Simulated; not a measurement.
# IrF6Rb2, a composed functional: a self-consistent calculation at fixed positions

Program: an electronic-structure code (development build), plane waves with its own PAW datasets. The cell is a known structure type with other elements put in, at an estimated volume. It was generated, and needn't be a real material.

## Input

Lengths are in Å, energies in eV and positions fractional. Keys for the starting density, mixing and convergence are left out.

```yaml
crystal:
  lattice:
    - [6.23420959, 0.0, 0.0]
    - [-3.11710429, 5.39898622, 0.0]
    - [0.0, 0.0, 4.90441721]
  atoms:
    - { symbol: Ir, position: [0.0, 0.0, 0.0] }
    - { symbol: F, position: [0.3027, 0.15135, 0.2165] }
    - { symbol: F, position: [0.84865, 0.15135, 0.2165] }
    - { symbol: F, position: [0.84865, 0.6973, 0.2165] }
    - { symbol: F, position: [0.15135, 0.3027, 0.7835] }
    - { symbol: F, position: [0.15135, 0.84865, 0.7835] }
    - { symbol: F, position: [0.6973, 0.84865, 0.7835] }
    - { symbol: Rb, position: [0.3333, 0.6667, 0.30027] }
    - { symbol: Rb, position: [0.6667, 0.3333, 0.69973] }
kpoints:
  mp_grid: { grid: [4, 4, 4], shift: [0.0, 0.0, 0.0] }
magnetization:
  spin_polarized: false
scf:
  occupations: { method: fermi_dirac, width: 0.0611 }
  lower_state_search: "off"
hamiltonian:
  pseudopotentials: { kind: paw }
  xc: { exchange: { rpw86: 0.37, rpbe: 0.63 }, correlation: pbe }
basis:
  ecutwfc: 420
```

## Result

- Free energy: -23419.0498 eV per cell, -2602.1166 eV per atom (its zero depends on the PAW datasets)
- Energy extrapolated to zero smearing: -23418.9733 eV per cell
- Valence electrons: 77
- k-points at the start of the run: 24
- Spin: not polarised

Electrons near each atom are the smooth valence density's integral over a sphere (radii in Å: Ir 1.40, F 0.96, Rb 1.40). The spheres may overlap, only waves up to 11 Å⁻¹ are summed, and the values aren't ionic charges.

| Atom | Electrons |
|---|---|
| Ir 1 | 16.48 |
| F 2 | 6.71 |
| F 3 | 6.71 |
| F 4 | 6.71 |
| F 5 | 6.71 |
| F 6 | 6.71 |
| F 7 | 6.71 |
| Rb 8 | 7.44 |
| Rb 9 | 7.44 |

Long-wave Fourier components of the smooth valence density, as its integral over the cell times exp(-iG·r), in electrons:

| h k l | d, Å | Re | Im |
|---|---|---|---|
| 0 1 0 | 5.399 | 18.1 | 0.00 |
| 1 0 0 | 5.399 | 18.1 | 0.00 |
| 1 -1 0 | 5.399 | 18.1 | 0.00 |
| 0 0 1 | 4.904 | 17.4 | 0.00 |
| 0 1 1 | 3.630 | 15.4 | 0.00 |
| 0 1 -1 | 3.630 | 14.4 | 0.00 |
| 1 0 1 | 3.630 | 14.4 | 0.00 |
| 1 0 -1 | 3.630 | 15.4 | 0.00 |
| 1 -1 1 | 3.630 | 15.4 | 0.00 |
| 1 -1 -1 | 3.630 | 14.4 | 0.00 |
| 1 1 0 | 3.117 | 8.51 | 0.00 |
| 2 -1 0 | 3.117 | 8.51 | 0.00 |
| 1 -2 0 | 3.117 | 8.51 | 0.00 |
| 0 2 0 | 2.700 | -9.70 | 0.00 |

This state isn't known to be the ground state.
